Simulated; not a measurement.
# CaAl2Ge2, r2SCAN: a self-consistent calculation at fixed positions

Program: an electronic-structure code (development build), plane waves with its own PAW datasets. The cell is strained, with displaced atoms. It was generated, and needn't be a real material.

## Input

Lengths are in Å, energies in eV and positions fractional. Keys for the starting density, mixing and convergence are left out.

```yaml
crystal:
  lattice:
    - [4.261941, -0.016069, -0.018206]
    - [-2.144886, 3.686986, 0.02445]
    - [-0.031289, 0.030455, 7.323061]
  atoms:
    - { symbol: Ca, position: [0.00925, 0.000199, 0.994464] }
    - { symbol: Al, position: [0.341422, 0.660862, 0.623036] }
    - { symbol: Al, position: [0.668768, 0.321263, 0.364274] }
    - { symbol: Ge, position: [0.306549, 0.655787, 0.277063] }
    - { symbol: Ge, position: [0.678392, 0.336381, 0.728352] }
kpoints:
  mp_grid: { grid: [5, 5, 3], shift: [0.0, 0.0, 0.0] }
magnetization:
  spin_polarized: false
scf:
  occupations: { method: fermi_dirac }
  lower_state_search: "off"
hamiltonian:
  pseudopotentials: { kind: paw }
  xc: r2scan
basis:
  ecutwfc: 500
```

## Result

- Free energy: -11510.4643 eV per cell, -2302.0929 eV per atom (its zero depends on the PAW datasets)
- Energy extrapolated to zero smearing: -11510.4535 eV per cell
- Valence electrons: 44
- k-points at the start of the run: 38
- Spin: not polarised

Electrons near each atom are the smooth valence density's integral over a sphere (radii in Å: Ca 1.40, Al 1.40, Ge 1.40). The spheres may overlap, only waves up to 11 Å⁻¹ are summed, and the values aren't ionic charges.

| Atom | Electrons |
|---|---|
| Ca 1 | 8.36 |
| Al 2 | 2.10 |
| Al 3 | 2.06 |
| Ge 4 | 13.23 |
| Ge 5 | 13.17 |

Long-wave Fourier components of the smooth valence density, as its integral over the cell times exp(-iG·r), in electrons:

| h k l | d, Å | Re | Im |
|---|---|---|---|
| 0 0 1 | 7.323 | 1.65 | 0.26 |
| 1 -1 0 | 3.700 | -6.81 | -0.57 |
| 0 1 0 | 3.679 | -6.13 | -0.34 |
| 1 0 0 | 3.676 | -3.03 | -0.77 |
| 0 0 2 | 3.661 | -14.4 | 1.14 |
| 1 -1 -1 | 3.318 | -7.71 | -1.33 |
| 0 1 1 | 3.298 | 24.4 | 0.30 |
| 1 0 -1 | 3.289 | 25.5 | 0.76 |
| 1 -1 1 | 3.287 | 24.1 | -0.01 |
| 1 0 1 | 3.281 | -10.2 | -0.65 |
| 0 1 -1 | 3.276 | -8.15 | -0.85 |
| 1 -1 -2 | 2.618 | 18.6 | 0.25 |
| 0 1 2 | 2.606 | 9.83 | 0.33 |
| 1 0 -2 | 2.598 | 6.86 | -0.52 |

This state isn't known to be the ground state.
